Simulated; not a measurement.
# N2Fe4, r2SCAN: a self-consistent calculation at fixed positions

Program: an electronic-structure code (development build), plane waves with its own PAW datasets. The cell is a known structure type with other elements put in, at an estimated volume. It was generated, and needn't be a real material.

## Input

Lengths are in Å, energies in eV and positions fractional. Keys for the starting density, mixing and convergence are left out.

```yaml
crystal:
  lattice:
    - [0.0, 3.193262, 3.193262]
    - [3.193262, 0.0, 3.193262]
    - [3.193262, 3.193262, 0.0]
  atoms:
    - { symbol: "N", position: [0.0, 0.0, 0.0] }
    - { symbol: "N", position: [0.25, 0.25, 0.25] }
    - { symbol: Fe, position: [0.625, 0.625, 0.625] }
    - { symbol: Fe, position: [0.125, 0.625, 0.625] }
    - { symbol: Fe, position: [0.625, 0.625, 0.125] }
    - { symbol: Fe, position: [0.625, 0.125, 0.625] }
kpoints:
  mp_grid: { grid: [5, 5, 5], shift: [0.0, 0.0, 0.0] }
magnetization:
  spin_polarized: false
scf:
  occupations: { method: fermi_dirac, width: 0.0111 }
  lower_state_search: "off"
hamiltonian:
  pseudopotentials: { kind: paw }
  xc: r2scan
basis:
  ecutwfc: 500
```

## Result

- Free energy: -18697.8758 eV per cell, -3116.3126 eV per atom (its zero depends on the PAW datasets)
- Energy extrapolated to zero smearing: -18697.8726 eV per cell
- Valence electrons: 74
- k-points at the start of the run: 10
- Spin: not polarised

Electrons near each atom are the smooth valence density's integral over a sphere (radii in Å: N 1.02, Fe 1.40). The spheres may overlap, only waves up to 11 Å⁻¹ are summed, and the values aren't ionic charges.

| Atom | Electrons |
|---|---|
| N 1 | 4.31 |
| N 2 | 4.31 |
| Fe 3 | 16.20 |
| Fe 4 | 16.20 |
| Fe 5 | 16.20 |
| Fe 6 | 16.20 |

Long-wave Fourier components of the smooth valence density, as the integral over the cell of the density times exp(-iG·r), in electrons:

| h k l | d, Å | Re | Im |
|---|---|---|---|
| 0 0 1 | 3.687 | -14.1 | 14.1 |
| 0 1 0 | 3.687 | -14.1 | 14.1 |
| 1 0 0 | 3.687 | -14.1 | 14.1 |
| 1 1 1 | 3.687 | -14.1 | -14.1 |
| 0 1 -1 | 2.258 | 4.90 | 0.00 |
| 1 0 -1 | 2.258 | 4.90 | 0.00 |
| 1 1 2 | 2.258 | 4.90 | 0.00 |
| 1 2 1 | 2.258 | 4.90 | 0.00 |
| 1 -1 0 | 2.258 | 4.90 | 0.00 |
| 2 1 1 | 2.258 | 4.90 | 0.00 |
| 0 1 2 | 1.926 | 13.1 | 13.1 |
| 0 2 1 | 1.926 | 13.1 | 13.1 |
| 1 0 2 | 1.926 | 13.1 | 13.1 |
| 1 1 -1 | 1.926 | 13.1 | -13.1 |

This state isn't known to be the ground state. Spin polarisation was switched off, and a magnetic state may lie much lower.
